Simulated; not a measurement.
# Pb2F2Nb2, PBE: a self-consistent calculation at fixed positions

Program: an electronic-structure code (development build), plane waves with its own PAW datasets. The cell is a known structure type with other elements put in, at an estimated volume. It was generated, and needn't be a real material.

## Input

Lengths are in Å, energies in eV and positions fractional. Keys for the starting density, mixing and convergence are left out.

```yaml
crystal:
  lattice:
    - [3.917265, 0.0, 0.0]
    - [0.0, 3.917265, 0.0]
    - [0.0, 0.0, 7.112929]
  atoms:
    - { symbol: Pb, position: [0.0, 0.5, 0.195] }
    - { symbol: Pb, position: [0.5, 0.0, 0.805] }
    - { symbol: F, position: [0.0, 0.0, 0.0] }
    - { symbol: F, position: [0.5, 0.5, 0.0] }
    - { symbol: Nb, position: [0.0, 0.5, 0.65] }
    - { symbol: Nb, position: [0.5, 0.0, 0.35] }
kpoints:
  mp_grid: { grid: [5, 5, 3], shift: [0.5, 0.5, 0.0] }
magnetization:
  spin_polarized: false
scf:
  occupations: { method: fermi_dirac }
  lower_state_search: "off"
hamiltonian:
  pseudopotentials: { kind: paw }
  xc: pbe
basis:
  ecutwfc: 420
```

## Result

- Free energy: -34528.1784 eV per cell, -5754.6964 eV per atom (its zero depends on the PAW datasets)
- Energy extrapolated to zero smearing: -34528.0915 eV per cell
- Valence electrons: 68
- k-points at the start of the run: 12
- Spin: not polarised

Electrons near each atom are the smooth valence density's integral over a sphere (radii in Å: Pb 1.40, F 0.96, Nb 1.40). The spheres may overlap, only waves up to 11 Å⁻¹ are summed, and the values aren't ionic charges.

| Atom | Electrons |
|---|---|
| Pb 1 | 12.13 |
| Pb 2 | 12.13 |
| F 3 | 6.72 |
| F 4 | 6.72 |
| Nb 5 | 11.07 |
| Nb 6 | 11.07 |

Long-wave Fourier components of the smooth valence density, as its integral over the cell times exp(-iG·r), in electrons:

| h k l | d, Å | Re | Im |
|---|---|---|---|
| 0 0 1 | 7.113 | 8.14 | 0.00 |
| 0 0 2 | 3.557 | -6.73 | 0.00 |
| 0 1 1 | 3.431 | 0.00 | 3.59 |
| 0 1 -1 | 3.431 | 0.00 | -3.59 |
| 1 0 1 | 3.431 | 0.00 | -3.59 |
| 1 0 -1 | 3.431 | 0.00 | 3.59 |
| 1 1 0 | 2.770 | -15.2 | 0.00 |
| 1 -1 0 | 2.770 | -15.2 | 0.00 |
| 0 1 2 | 2.633 | 0.00 | 19.3 |
| 0 1 -2 | 2.633 | 0.00 | -19.3 |
| 1 0 2 | 2.633 | 0.00 | -19.3 |
| 1 0 -2 | 2.633 | 0.00 | 19.3 |
| 1 1 1 | 2.581 | 12.3 | 0.00 |
| 1 1 -1 | 2.581 | 12.3 | 0.00 |

This state isn't known to be the ground state.
